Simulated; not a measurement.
# Nb2Ge4, a composed functional: a self-consistent calculation at fixed positions

Program: an electronic-structure code (development build), plane waves with its own PAW datasets. The cell is a known structure type with other elements put in, at an estimated volume. It was generated, and needn't be a real material.

## Input

Lengths are in Å, energies in eV and positions fractional. Keys for the starting density, mixing and convergence are left out.

```yaml
crystal:
  lattice:
    - [0.0, 3.8123036, 3.8123036]
    - [3.8123036, 0.0, 3.8123036]
    - [3.8123036, 3.8123036, 0.0]
  atoms:
    - { symbol: Nb, position: [0.0, 0.0, 0.0] }
    - { symbol: Nb, position: [0.25, 0.25, 0.25] }
    - { symbol: Ge, position: [0.625, 0.625, 0.625] }
    - { symbol: Ge, position: [0.125, 0.625, 0.625] }
    - { symbol: Ge, position: [0.625, 0.625, 0.125] }
    - { symbol: Ge, position: [0.625, 0.125, 0.625] }
kpoints:
  mp_grid: { grid: [4, 4, 4], shift: [0.0, 0.0, 0.0] }
magnetization:
  spin_polarized: false
scf:
  occupations: { method: fermi_dirac, width: 0.0194 }
  lower_state_search: "off"
hamiltonian:
  pseudopotentials: { kind: paw }
  xc: { exchange: { slater: 0.66, rpbe: 0.34 }, correlation: vwn5 }
basis:
  ecutwfc: 420
```

## Result

- Free energy: -26021.2400 eV per cell, -4336.8733 eV per atom (its zero depends on the PAW datasets)
- Energy extrapolated to zero smearing: -26021.2394 eV per cell
- Valence electrons: 82
- k-points at the start of the run: 8
- Spin: not polarised

Electrons near each atom are the smooth valence density's integral over a sphere (radii in Å: Nb 1.40, Ge 1.40). The spheres may overlap, only waves up to 11 Å⁻¹ are summed, and the values aren't ionic charges.

| Atom | Electrons |
|---|---|
| Nb 1 | 11.16 |
| Nb 2 | 11.16 |
| Ge 3 | 13.07 |
| Ge 4 | 13.07 |
| Ge 5 | 13.07 |
| Ge 6 | 13.07 |

Long-wave Fourier components of the smooth valence density, as the integral over the cell of the density times exp(-iG·r), in electrons:

| h k l | d, Å | Re | Im |
|---|---|---|---|
| 0 0 1 | 4.402 | -6.93 | 6.93 |
| 0 1 0 | 4.402 | -6.93 | 6.93 |
| 1 0 0 | 4.402 | -6.93 | 6.93 |
| 1 1 1 | 4.402 | -6.93 | -6.93 |
| 0 1 -1 | 2.696 | 11.8 | 0.00 |
| 1 0 -1 | 2.696 | 11.8 | 0.00 |
| 1 1 2 | 2.696 | 11.8 | 0.00 |
| 1 2 1 | 2.696 | 11.8 | 0.00 |
| 1 -1 0 | 2.696 | 11.8 | 0.00 |
| 2 1 1 | 2.696 | 11.8 | 0.00 |
| 1 1 -1 | 2.299 | 16.2 | -16.2 |
| 1 2 0 | 2.299 | 16.2 | 16.2 |
| 1 2 2 | 2.299 | 16.2 | -16.2 |
| 2 1 0 | 2.299 | 16.2 | 16.2 |

This state isn't known to be the ground state.
